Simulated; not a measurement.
# Fe2B2Tm, PBE: a self-consistent calculation at fixed positions

Program: an electronic-structure code (development build), plane waves with its own PAW datasets. The cell is disordered. It was generated, and needn't be a real material.

## Input

Lengths are in Å, energies in eV and positions fractional. Keys for the starting density, mixing and convergence are left out.

```yaml
crystal:
  lattice:
    - [3.29217, -0.145198, -0.245891]
    - [0.108344, 4.096045, 0.229869]
    - [-0.037259, 0.775004, 4.367847]
  atoms:
    - { symbol: Fe, position: [0.821372, 0.516766, 0.972246] }
    - { symbol: Fe, position: [0.258652, 0.629007, 0.587966] }
    - { symbol: B, position: [0.336523, 0.18048, 0.488089] }
    - { symbol: B, position: [0.851287, 0.198552, 0.609794] }
    - { symbol: Tm, position: [0.338999, 0.995961, 0.02784] }
kpoints:
  mp_grid: { grid: [6, 5, 4], shift: [0.5, 0.0, 0.5] }
magnetization:
  spin_polarized: false
scf:
  occupations: { method: fermi_dirac }
  lower_state_search: "off"
hamiltonian:
  pseudopotentials: { kind: paw }
  xc: pbe
basis:
  ecutwfc: 420
```

## Result

- Free energy: -22181.4190 eV per cell, -4436.2838 eV per atom (its zero depends on the PAW datasets)
- Energy extrapolated to zero smearing: -22181.2010 eV per cell
- Valence electrons: 61
- k-points at the start of the run: 60
- Spin: not polarised

Electrons near each atom are the smooth valence density's integral over a sphere (radii in Å: Fe 1.40, B 1.15, Tm 1.40). The spheres may overlap, only waves up to 11 Å⁻¹ are summed, and the values aren't ionic charges.

| Atom | Electrons |
|---|---|
| Fe 1 | 15.94 |
| Fe 2 | 16.17 |
| B 3 | 3.26 |
| B 4 | 3.03 |
| Tm 5 | 21.52 |

Long-wave Fourier components of the smooth valence density, as its integral over the cell times exp(-iG·r), in electrons:

| h k l | d, Å | Re | Im |
|---|---|---|---|
| 0 0 1 | 4.302 | 16.6 | 7.38 |
| 0 1 0 | 3.995 | -2.40 | 7.68 |
| 0 1 1 | 3.331 | 6.70 | -12.3 |
| 1 0 0 | 3.291 | -4.13 | -15.4 |
| 1 0 -1 | 2.731 | -3.66 | 4.31 |
| 0 1 -1 | 2.642 | 12.9 | 4.81 |
| 1 -1 0 | 2.542 | -18.3 | -14.0 |
| 1 1 0 | 2.539 | -4.88 | -14.4 |
| 1 0 1 | 2.511 | -1.29 | 8.47 |
| 1 -1 -1 | 2.425 | -0.35 | -23.1 |
| 1 1 1 | 2.265 | -20.7 | -19.4 |
| 0 0 2 | 2.151 | 24.8 | -9.61 |
| 1 1 -1 | 2.115 | -12.8 | -26.7 |
| 0 1 2 | 2.105 | 5.71 | 1.43 |

This state isn't known to be the ground state.
